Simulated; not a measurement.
# Li2Br4Rb2Ge, HSE06: a self-consistent calculation at fixed positions

Program: an electronic-structure code (development build), plane waves with its own PAW datasets. The cell is a crystal's, with a point defect. It was generated, and needn't be a real material.

## Input

Lengths are in Å, energies in eV and positions fractional. Keys for the starting density, mixing and convergence are left out.

```yaml
crystal:
  lattice:
    - [0.009156, 4.366549, 0.047236]
    - [8.14697, -2.167413, -0.119089]
    - [0.096658, -0.082848, -7.835391]
  atoms:
    - { symbol: Li, position: [0.105048, 0.199409, 0.254224] }
    - { symbol: Li, position: [0.918926, 0.783985, 0.747496] }
    - { symbol: Br, position: [0.979436, 0.982436, 0.989071] }
    - { symbol: Br, position: [0.972923, 0.984254, 0.530589] }
    - { symbol: Br, position: [0.322927, 0.609575, 0.754523] }
    - { symbol: Br, position: [0.72759, 0.399235, 0.245024] }
    - { symbol: Rb, position: [0.574433, 0.244171, 0.745259] }
    - { symbol: Rb, position: [0.342773, 0.73311, 0.263244] }
    - { symbol: Ge, position: [0.548897, 0.131073, 0.130174] }
kpoints:
  mp_grid: { grid: [3, 1, 1], shift: [0, 0, 0] }
magnetization:
  spin_polarized: false
scf:
  occupations: { method: gaussian, width: 0.0777 }
hamiltonian:
  pseudopotentials: { kind: paw }
  xc: hse06
total_charge: -2
basis:
  ecutwfc: 420
```

## Result

The hybrid ran on the mesh above. Its free energy and density were then corrected to a 4×3×3 mesh, by adding the change that a PBE run showed between the two meshes.

- Free energy: -22382.0353 eV per cell, -2486.8928 eV per atom (its zero depends on the PAW datasets)
- Valence electrons: 68
- k-points at the start of the run: 2
- Spin: not polarised

Electrons near each atom are the smooth valence density's integral over a sphere (radii in Å: Li 1.40, Br 1.40, Rb 1.40, Ge 1.40). The spheres may overlap, only waves up to 11 Å⁻¹ are summed, and the values aren't ionic charges.

| Atom | Electrons |
|---|---|
| Li 1 | 2.90 |
| Li 2 | 2.89 |
| Br 3 | 6.23 |
| Br 4 | 6.20 |
| Br 5 | 6.16 |
| Br 6 | 6.24 |
| Rb 7 | 7.53 |
| Rb 8 | 7.50 |
| Ge 9 | 13.16 |

Long-wave Fourier components of the smooth valence density, as its integral over the cell times exp(-iG·r), in electrons:

| h k l | d, Å | Re | Im |
|---|---|---|---|
| 0 1 0 | 8.150 | 12.6 | -8.18 |
| 0 0 1 | 7.832 | 8.59 | -8.07 |
| 0 1 1 | 5.716 | 0.98 | -10.6 |
| 0 1 -1 | 5.580 | 10.4 | -2.70 |
| 1 0 0 | 4.222 | -9.46 | 2.73 |
| 1 -1 0 | 4.213 | -8.15 | -6.71 |
| 0 2 0 | 4.075 | -4.72 | -11.7 |
| 0 0 2 | 3.916 | -15.9 | -11.4 |
| 1 -1 -1 | 3.752 | -5.26 | -14.2 |
| 1 0 -1 | 3.739 | -7.54 | -3.36 |
| 1 0 1 | 3.694 | -5.97 | 8.21 |
| 1 -1 1 | 3.669 | -6.86 | 6.03 |
| 0 2 1 | 3.651 | -3.58 | -6.45 |
| 0 2 -1 | 3.580 | 3.29 | -7.71 |

This state isn't known to be the ground state.
